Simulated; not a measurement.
# ErSb, PBE: a self-consistent calculation at fixed positions

Program: an electronic-structure code (development build), plane waves with its own PAW datasets. The cell is strained, with displaced atoms. It was generated, and needn't be a real material.

## Input

Lengths are in Å, energies in eV and positions fractional. Keys for the starting density, mixing and convergence are left out.

```yaml
crystal:
  lattice:
    - [0.040086, 3.014425, 3.007973]
    - [3.025794, 0.020676, 3.027382]
    - [3.021231, 3.029271, 0.02524]
  atoms:
    - { symbol: Er, position: [0.050025, 0.015542, 0.949709] }
    - { symbol: Sb, position: [0.472048, 0.459739, 0.530772] }
kpoints:
  mp_grid: { grid: [5, 5, 5], shift: [0.5, 0.5, 0.0] }
magnetization:
  spin_polarized: false
scf:
  occupations: { method: fermi_dirac }
  lower_state_search: "off"
hamiltonian:
  pseudopotentials: { kind: paw }
  xc: pbe
basis:
  ecutwfc: 420
```

## Result

- Free energy: -18571.7460 eV per cell, -9285.8730 eV per atom (its zero depends on the PAW datasets)
- Energy extrapolated to zero smearing: -18571.4787 eV per cell
- Valence electrons: 37
- k-points at the start of the run: 63
- Spin: not polarised

Electrons near each atom are the smooth valence density's integral over a sphere (radii in Å: Er 1.40, Sb 1.40). The spheres may overlap, only waves up to 11 Å⁻¹ are summed, and the values aren't ionic charges.

| Atom | Electrons |
|---|---|
| Er 1 | 20.12 |
| Sb 2 | 13.39 |

Long-wave Fourier components of the smooth valence density, as its integral over the cell times exp(-iG·r), in electrons:

| h k l | d, Å | Re | Im |
|---|---|---|---|
| 1 1 1 | 3.505 | 6.05 | -3.89 |
| 0 1 0 | 3.473 | 6.08 | -4.07 |
| 0 0 1 | 3.466 | 5.23 | 6.86 |
| 1 0 0 | 3.443 | 5.19 | -6.64 |
| 1 0 1 | 3.011 | 23.5 | -0.14 |
| 1 1 0 | 3.005 | 21.4 | -2.08 |
| 0 1 1 | 3.003 | 23.1 | 3.67 |
| 1 2 1 | 2.140 | 16.4 | 0.82 |
| 1 1 2 | 2.139 | 17.1 | 2.68 |
| 2 1 1 | 2.129 | 15.8 | -1.88 |
| 0 1 -1 | 2.125 | 15.7 | -1.71 |
| 1 -1 0 | 2.114 | 16.9 | -2.83 |
| 1 0 -1 | 2.108 | 14.5 | -4.18 |
| 1 2 2 | 1.825 | 4.19 | -0.42 |

This state isn't known to be the ground state.
